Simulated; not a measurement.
# Am2, r2SCAN: a self-consistent calculation at fixed positions

Program: an electronic-structure code (development build), plane waves with its own PAW datasets. The cell is a known structure type with other elements put in, at an estimated volume. It was generated, and needn't be a real material.

## Input

Lengths are in Å, energies in eV and positions fractional. Keys for the starting density, mixing and convergence are left out.

```yaml
crystal:
  lattice:
    - [0.0, 0.0, 3.41535]
    - [-4.148112, 4.148112, 0.0]
    - [2.074056, 2.074056, -1.707675]
  atoms:
    - { symbol: Am, position: [0.0, 0.0, 0.0], spin: 6.0 }
    - { symbol: Am, position: [0.5, 0.5, 0.0], spin: -6.0 }
kpoints:
  mp_grid: { grid: [6, 3, 6], shift: [0.0, 0.0, 0.0] }
magnetization:
  spin_polarized: true
scf:
  occupations: { method: fermi_dirac }
hamiltonian:
  pseudopotentials: { kind: paw }
  xc: r2scan
basis:
  ecutwfc: 500
```

## Result

- Free energy: -31241.9260 eV per cell, -15620.9630 eV per atom (its zero depends on the PAW datasets)
- Energy extrapolated to zero smearing: -31241.8804 eV per cell
- Valence electrons: 34
- k-points at the start of the run: 26
- Spin: collinear
- Total spin moment of the cell: about 0.0 μB

Electrons near each atom are the smooth valence density's integral over a sphere (radii in Å: Am 1.40). The spheres may overlap, only waves up to 11 Å⁻¹ are summed, and the values aren't ionic charges. The spin moments are the program's own, from other spheres that don't overlap.

| Atom | Electrons | Spin moment, μB |
|---|---|---|
| Am 1 | 14.55 | 6.74 |
| Am 2 | 14.55 | -6.74 |

Long-wave Fourier components of the smooth valence density, as the integral over the cell of the density times exp(-iG·r), in electrons:

| h k l | d, Å | Re | Im |
|---|---|---|---|
| 0 0 1 | 2.933 | 16.8 | 0.00 |
| 0 2 0 | 2.933 | 16.8 | 0.00 |
| 1 1 0 | 2.637 | 14.8 | 0.00 |
| 1 1 -1 | 2.637 | 14.8 | 0.00 |
| 1 -1 0 | 2.637 | 14.8 | 0.00 |
| 1 -1 -1 | 2.637 | 14.8 | 0.00 |
| 0 2 1 | 2.074 | 10.2 | 0.00 |
| 0 2 -1 | 2.074 | 10.2 | 0.00 |
| 2 0 -1 | 1.708 | 6.50 | 0.00 |
| 1 1 1 | 1.630 | 5.61 | 0.00 |
| 1 1 -2 | 1.630 | 5.61 | 0.00 |
| 1 3 0 | 1.630 | 5.60 | 0.00 |
| 1 3 -1 | 1.630 | 5.60 | 0.00 |
| 1 -3 0 | 1.630 | 5.60 | 0.00 |

This state isn't known to be the ground state. An open f shell has many self-consistent states, and a run often ends in a higher one.
